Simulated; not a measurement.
# S2F2Tb2O4IPrBi2, a composed functional: a self-consistent calculation at fixed positions

Program: an electronic-structure code (development build), plane waves with its own PAW datasets. The cell is a stack of two films. It was generated, and needn't be a real material.

## Input

Lengths are in Å, energies in eV and positions fractional. Keys for the starting density, mixing and convergence are left out.

```yaml
crystal:
  lattice:
    - [3.709057, 0.040134, -0.026746]
    - [0.040134, 3.896783, 0.001187]
    - [-0.119341, 0.005295, 17.51264]
  atoms:
    - { symbol: S, position: [0.033869, 0.557188, 0.042347] }
    - { symbol: S, position: [0.595624, 0.081358, 0.321709] }
    - { symbol: F, position: [0.563447, 0.535755, 0.188081] }
    - { symbol: F, position: [0.050164, 0.101707, 0.178238] }
    - { symbol: Tb, position: [0.056333, 0.537357, 0.278333] }
    - { symbol: Tb, position: [0.554421, 0.014821, 0.100285] }
    - { symbol: O, position: [0.704214, 0.271984, 0.546121] }
    - { symbol: O, position: [0.189756, 0.805039, 0.548476] }
    - { symbol: O, position: [0.692512, 0.255542, 0.708652] }
    - { symbol: O, position: [0.201524, 0.813722, 0.713473] }
    - { symbol: I, position: [0.1733, 0.294675, 0.921465] }
    - { symbol: Pr, position: [0.158251, 0.327506, 0.631272] }
    - { symbol: Bi, position: [0.720939, 0.735211, 0.479246] }
    - { symbol: Bi, position: [0.658409, 0.76605, 0.786328] }
kpoints:
  mp_grid: { grid: [5, 5, 1], shift: [0.5, 0.0, 0.0] }
magnetization:
  spin_polarized: false
scf:
  occupations: { method: cold, width: 0.1043 }
  lower_state_search: "off"
hamiltonian:
  pseudopotentials: { kind: paw }
  xc:
    exchange: { pbe: { weight: 1.0, kappa: 1.092, mu: 0.182 } }
    correlation: lyp
basis:
  ecutwfc: 420
```

## Result

- Free energy: -64471.4171 eV per cell, -4605.1012 eV per atom (its zero depends on the PAW datasets)
- Energy extrapolated to zero smearing: -64471.3858 eV per cell
- Valence electrons: 148
- k-points at the start of the run: 13
- Spin: not polarised

Electrons near each atom are the smooth valence density's integral over a sphere (radii in Å: S 1.32, F 0.96, Tb 1.40, O 0.95, I 1.40, Pr 1.40, Bi 1.40). The spheres may overlap, only waves up to 11 Å⁻¹ are summed, and the values aren't ionic charges.

| Atom | Electrons |
|---|---|
| S 1 | 5.51 |
| S 2 | 5.46 |
| F 3 | 6.74 |
| F 4 | 6.74 |
| Tb 5 | 16.86 |
| Tb 6 | 16.85 |
| O 7 | 5.72 |
| O 8 | 5.71 |
| O 9 | 5.68 |
| O 10 | 5.70 |
| I 11 | 15.17 |
| Pr 12 | 10.55 |
| Bi 13 | 12.80 |
| Bi 14 | 12.71 |

Long-wave Fourier components of the smooth valence density, as its integral over the cell times exp(-iG·r), in electrons:

| h k l | d, Å | Re | Im |
|---|---|---|---|
| 0 0 1 | 17.511 | 1.21 | -4.27 |
| 0 0 2 | 8.756 | -10.8 | -20.0 |
| 0 0 3 | 5.837 | -10.4 | 7.16 |
| 0 0 4 | 4.378 | 10.9 | -4.32 |
| 0 1 0 | 3.896 | -4.88 | -0.57 |
| 0 1 1 | 3.804 | 9.16 | -9.99 |
| 0 1 -1 | 3.803 | 5.88 | -16.1 |
| 1 0 0 | 3.708 | 3.31 | 2.38 |
| 1 0 -1 | 3.638 | -8.17 | -7.25 |
| 1 0 1 | 3.618 | -1.64 | -12.2 |
| 0 1 2 | 3.561 | 2.62 | -17.8 |
| 0 1 -2 | 3.558 | 14.4 | 8.16 |
| 0 0 5 | 3.502 | -29.2 | 9.46 |
| 1 0 -2 | 3.432 | -5.44 | -8.97 |

This state isn't known to be the ground state.
